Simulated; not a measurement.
# GeAg2FS3Ba, r2SCAN: a self-consistent calculation at fixed positions

Program: an electronic-structure code (development build), plane waves with its own PAW datasets. The cell is a crystal's, with a point defect. It was generated, and needn't be a real material.

## Input

Lengths are in Å, energies in eV and positions fractional. Keys for the starting density, mixing and convergence are left out.

```yaml
crystal:
  lattice:
    - [-3.25066, 3.280715, 3.917885]
    - [3.359506, -3.295896, 4.023517]
    - [3.291724, 3.336959, -3.930814]
  atoms:
    - { symbol: Ge, position: [0.497712, 0.486051, 0.986776] }
    - { symbol: Ag, position: [0.745913, 0.255328, 0.491721] }
    - { symbol: Ag, position: [0.264249, 0.760359, 0.525418] }
    - { symbol: F, position: [0.539919, 0.535786, 0.398933] }
    - { symbol: S, position: [0.471569, 0.851579, 0.00609] }
    - { symbol: S, position: [0.146031, 0.142414, 0.603977] }
    - { symbol: S, position: [0.846313, 0.470567, 0.00739] }
    - { symbol: Ba, position: [0.008372, 0.985582, 0.005896] }
kpoints:
  mp_grid: { grid: [4, 4, 4], shift: [0.5, 0.0, 0.5] }
magnetization:
  spin_polarized: false
scf:
  occupations: { method: fermi_dirac, width: 0.0759 }
  lower_state_search: "off"
hamiltonian:
  pseudopotentials: { kind: paw }
  xc: r2scan
basis:
  ecutwfc: 500
```

## Result

- Free energy: -29007.2540 eV per cell, -3625.9068 eV per atom (its zero depends on the PAW datasets)
- Energy extrapolated to zero smearing: -29007.2200 eV per cell
- Valence electrons: 87
- k-points at the start of the run: 32
- Spin: not polarised

Electrons near each atom are the smooth valence density's integral over a sphere (radii in Å: Ge 1.40, Ag 1.40, F 0.96, S 1.32, Ba 1.40). The spheres may overlap, only waves up to 11 Å⁻¹ are summed, and the values aren't ionic charges.

| Atom | Electrons |
|---|---|
| Ge 1 | 13.32 |
| Ag 2 | 18.02 |
| Ag 3 | 18.04 |
| F 4 | 6.66 |
| S 5 | 5.49 |
| S 6 | 5.48 |
| S 7 | 5.53 |
| Ba 8 | 7.33 |

Long-wave Fourier components of the smooth valence density, as its integral over the cell times exp(-iG·r), in electrons:

| h k l | d, Å | Re | Im |
|---|---|---|---|
| 0 1 0 | 5.168 | -10.1 | 0.24 |
| 0 1 -1 | 5.093 | -4.65 | -0.29 |
| 1 0 0 | 5.073 | -12.7 | 0.47 |
| 1 0 -1 | 5.029 | -9.33 | -0.28 |
| 0 0 1 | 4.720 | -13.8 | 0.94 |
| 1 -1 0 | 4.661 | -9.60 | -2.60 |
| 1 1 -1 | 3.970 | -20.8 | 3.43 |
| 1 -1 -1 | 3.325 | 29.4 | 1.42 |
| 1 -1 1 | 3.309 | 29.1 | -2.88 |
| 1 1 0 | 3.063 | 40.7 | -11.2 |
| 0 2 -1 | 3.056 | 36.4 | 11.7 |
| 1 1 -2 | 3.013 | 37.6 | -11.2 |
| 2 0 -1 | 2.989 | 36.1 | 9.93 |
| 0 1 1 | 2.816 | -5.02 | 5.00 |

This state isn't known to be the ground state.
